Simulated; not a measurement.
# Ba2CaTeO6, PBE: a self-consistent calculation at fixed positions

Program: an electronic-structure code (development build), plane waves with its own PAW datasets. The cell is strained, with displaced atoms. It was generated, and needn't be a real material.

## Input

Lengths are in Å, energies in eV and positions fractional. Keys for the starting density, mixing and convergence are left out.

```yaml
crystal:
  lattice:
    - [0.023079, 4.158592, 4.219949]
    - [4.264932, -0.030433, 4.273461]
    - [4.214476, 4.161649, 0.020023]
  atoms:
    - { symbol: Ba, position: [0.248171, 0.250597, 0.250236] }
    - { symbol: Ba, position: [0.75335, 0.751503, 0.750909] }
    - { symbol: Ca, position: [0.001921, 0.99002, 0.019344] }
    - { symbol: Te, position: [0.493874, 0.491884, 0.508921] }
    - { symbol: O, position: [0.741187, 0.249225, 0.289254] }
    - { symbol: O, position: [0.259777, 0.737301, 0.260203] }
    - { symbol: O, position: [0.284822, 0.746701, 0.726104] }
    - { symbol: O, position: [0.752018, 0.282085, 0.706818] }
    - { symbol: O, position: [0.24865, 0.280901, 0.730098] }
    - { symbol: O, position: [0.744052, 0.71999, 0.29233] }
kpoints:
  mp_grid: { grid: [4, 4, 4], shift: [0.5, 0.5, 0.0] }
magnetization:
  spin_polarized: false
scf:
  occupations: { method: fermi_dirac }
  lower_state_search: "off"
hamiltonian:
  pseudopotentials: { kind: paw }
  xc: pbe
basis:
  ecutwfc: 420
```

## Result

- Free energy: -24108.6237 eV per cell, -2410.8624 eV per atom (its zero depends on the PAW datasets)
- Energy extrapolated to zero smearing: -24108.6237 eV per cell
- Valence electrons: 82
- k-points at the start of the run: 32
- Spin: not polarised

Electrons near each atom are the smooth valence density's integral over a sphere (radii in Å: Ba 1.40, Ca 1.40, Te 1.40, O 0.95). The spheres may overlap, only waves up to 11 Å⁻¹ are summed, and the values aren't ionic charges.

| Atom | Electrons |
|---|---|
| Ba 1 | 7.36 |
| Ba 2 | 7.36 |
| Ca 3 | 8.88 |
| Te 4 | 15.01 |
| O 5 | 5.72 |
| O 6 | 5.70 |
| O 7 | 5.68 |
| O 8 | 5.73 |
| O 9 | 5.72 |
| O 10 | 5.68 |

Long-wave Fourier components of the smooth valence density, as its integral over the cell times exp(-iG·r), in electrons:

| h k l | d, Å | Re | Im |
|---|---|---|---|
| 0 1 0 | 4.916 | -8.38 | 0.00 |
| 1 1 1 | 4.869 | -6.37 | -0.78 |
| 0 0 1 | 4.839 | -10.8 | -0.19 |
| 1 0 0 | 4.835 | -6.35 | -0.38 |
| 1 1 0 | 4.236 | 18.1 | -0.45 |
| 0 1 1 | 4.228 | 18.3 | -0.32 |
| 1 0 1 | 4.175 | 18.0 | -3.62 |
| 1 2 1 | 3.019 | 12.8 | 1.51 |
| 0 1 -1 | 2.985 | 13.4 | 3.39 |
| 1 -1 0 | 2.980 | 12.5 | 0.34 |
| 1 0 -1 | 2.967 | 12.8 | -0.32 |
| 2 1 1 | 2.962 | 12.1 | -1.19 |
| 1 1 2 | 2.961 | 12.7 | -2.00 |
| 1 2 0 | 2.570 | -1.01 | -0.26 |

This state isn't known to be the ground state.
